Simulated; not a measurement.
# Ir2B2Si, r2SCAN: a self-consistent calculation at fixed positions

Program: an electronic-structure code (development build), plane waves with its own PAW datasets. The cell is a known structure type with other elements put in, at an estimated volume. It was generated, and needn't be a real material.

## Input

Lengths are in Å, energies in eV and positions fractional. Keys for the starting density, mixing and convergence are left out.

```yaml
crystal:
  lattice:
    - [0.0, 3.520502, 0.0]
    - [3.520502, 0.0, 0.0]
    - [1.760251, 1.760251, -5.102715]
  atoms:
    - { symbol: Ir, position: [0.75, 0.25, 0.5] }
    - { symbol: Ir, position: [0.25, 0.75, 0.5] }
    - { symbol: B, position: [0.375, 0.375, 0.25] }
    - { symbol: B, position: [0.625, 0.625, 0.75] }
    - { symbol: Si, position: [0.0, 0.0, 0.0] }
kpoints:
  mp_grid: { grid: [5, 5, 4], shift: [0.0, 0.0, 0.0] }
magnetization:
  spin_polarized: false
scf:
  occupations: { method: cold, width: 0.0109 }
  lower_state_search: "off"
hamiltonian:
  pseudopotentials: { kind: paw }
  xc: r2scan
basis:
  ecutwfc: 500
```

## Result

- Free energy: -24845.6699 eV per cell, -4969.1340 eV per atom (its zero depends on the PAW datasets)
- Energy extrapolated to zero smearing: -24845.6699 eV per cell
- Valence electrons: 44
- k-points at the start of the run: 33
- Spin: not polarised

Electrons near each atom are the smooth valence density's integral over a sphere (radii in Å: Ir 1.40, B 1.15, Si 1.40). The spheres may overlap, only waves up to 11 Å⁻¹ are summed, and the values aren't ionic charges.

| Atom | Electrons |
|---|---|
| Ir 1 | 16.76 |
| Ir 2 | 16.76 |
| B 3 | 2.94 |
| B 4 | 2.94 |
| Si 5 | 2.81 |

Long-wave Fourier components of the smooth valence density, as its integral over the cell times exp(-iG·r), in electrons:

| h k l | d, Å | Re | Im |
|---|---|---|---|
| 0 0 1 | 5.103 | -25.4 | 0.00 |
| 0 1 0 | 3.328 | -0.90 | 0.00 |
| 1 0 0 | 3.328 | -0.90 | 0.00 |
| 0 1 1 | 3.328 | -0.90 | 0.00 |
| 1 0 1 | 3.328 | -0.90 | 0.00 |
| 0 0 2 | 2.551 | 15.2 | 0.00 |
| 1 1 1 | 2.489 | -13.9 | 0.00 |
| 1 -1 0 | 2.489 | -13.9 | 0.00 |
| 0 1 2 | 2.446 | 1.73 | 0.00 |
| 0 1 -1 | 2.446 | 1.74 | 0.00 |
| 1 0 2 | 2.446 | 1.73 | 0.00 |
| 1 0 -1 | 2.446 | 1.74 | 0.00 |
| 1 1 0 | 2.237 | 13.9 | 0.00 |
| 1 1 2 | 2.237 | 13.9 | 0.00 |

This state isn't known to be the ground state.
